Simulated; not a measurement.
# TaSe2Pb, PBE: a self-consistent calculation at fixed positions

Program: an electronic-structure code (development build), plane waves with its own PAW datasets. The cell is strained, with displaced atoms. It was generated, and needn't be a real material.

## Input

Lengths are in Å, energies in eV and positions fractional. Keys for the starting density, mixing and convergence are left out.

```yaml
crystal:
  lattice:
    - [3.630652, 0.020811, -0.049635]
    - [-1.797303, 3.038021, 0.051466]
    - [-0.13491, 0.083635, 9.60902]
  atoms:
    - { symbol: Ta, position: [0.319366, 0.71674, 0.535066] }
    - { symbol: Se, position: [0.064452, 0.017122, 0.326166] }
    - { symbol: Se, position: [0.008914, 0.990998, 0.689062] }
    - { symbol: Pb, position: [0.013064, 0.975933, 0.010541] }
kpoints:
  mp_grid: { grid: [6, 6, 2], shift: [0.5, 0.0, 0.5] }
magnetization:
  spin_polarized: false
scf:
  occupations: { method: cold, width: 0.0121 }
  lower_state_search: "off"
hamiltonian:
  pseudopotentials: { kind: paw }
  xc: pbe
basis:
  ecutwfc: 420
```

## Result

- Free energy: -32778.2292 eV per cell, -8194.5573 eV per atom (its zero depends on the PAW datasets)
- Energy extrapolated to zero smearing: -32778.2292 eV per cell
- Valence electrons: 59
- k-points at the start of the run: 36
- Spin: not polarised

Electrons near each atom are the smooth valence density's integral over a sphere (radii in Å: Ta 1.40, Se 1.40, Pb 1.40). The spheres may overlap, only waves up to 11 Å⁻¹ are summed, and the values aren't ionic charges.

| Atom | Electrons |
|---|---|
| Ta 1 | 11.14 |
| Se 2 | 14.95 |
| Se 3 | 15.31 |
| Pb 4 | 11.90 |

Long-wave Fourier components of the smooth valence density, as the integral over the cell of the density times exp(-iG·r), in electrons:

| h k l | d, Å | Re | Im |
|---|---|---|---|
| 0 0 1 | 9.605 | -11.6 | 2.35 |
| 0 0 2 | 4.803 | 1.62 | -3.78 |
| 0 0 3 | 3.202 | 24.0 | -0.38 |
| 1 0 0 | 3.135 | 26.3 | -11.9 |
| 1 -1 0 | 3.102 | 23.7 | -2.26 |
| 0 1 0 | 3.048 | 27.9 | 7.05 |
| 1 0 -1 | 2.994 | 3.31 | 7.18 |
| 1 -1 -1 | 2.981 | 6.06 | -2.69 |
| 1 0 1 | 2.967 | -0.63 | 7.41 |
| 1 -1 1 | 2.924 | 0.66 | -4.17 |
| 0 1 1 | 2.920 | -3.36 | -4.85 |
| 0 1 -1 | 2.890 | 2.34 | -4.29 |
| 1 -1 -2 | 2.646 | -13.2 | 1.94 |
| 1 0 -2 | 2.643 | -8.73 | -3.13 |

This state isn't known to be the ground state.
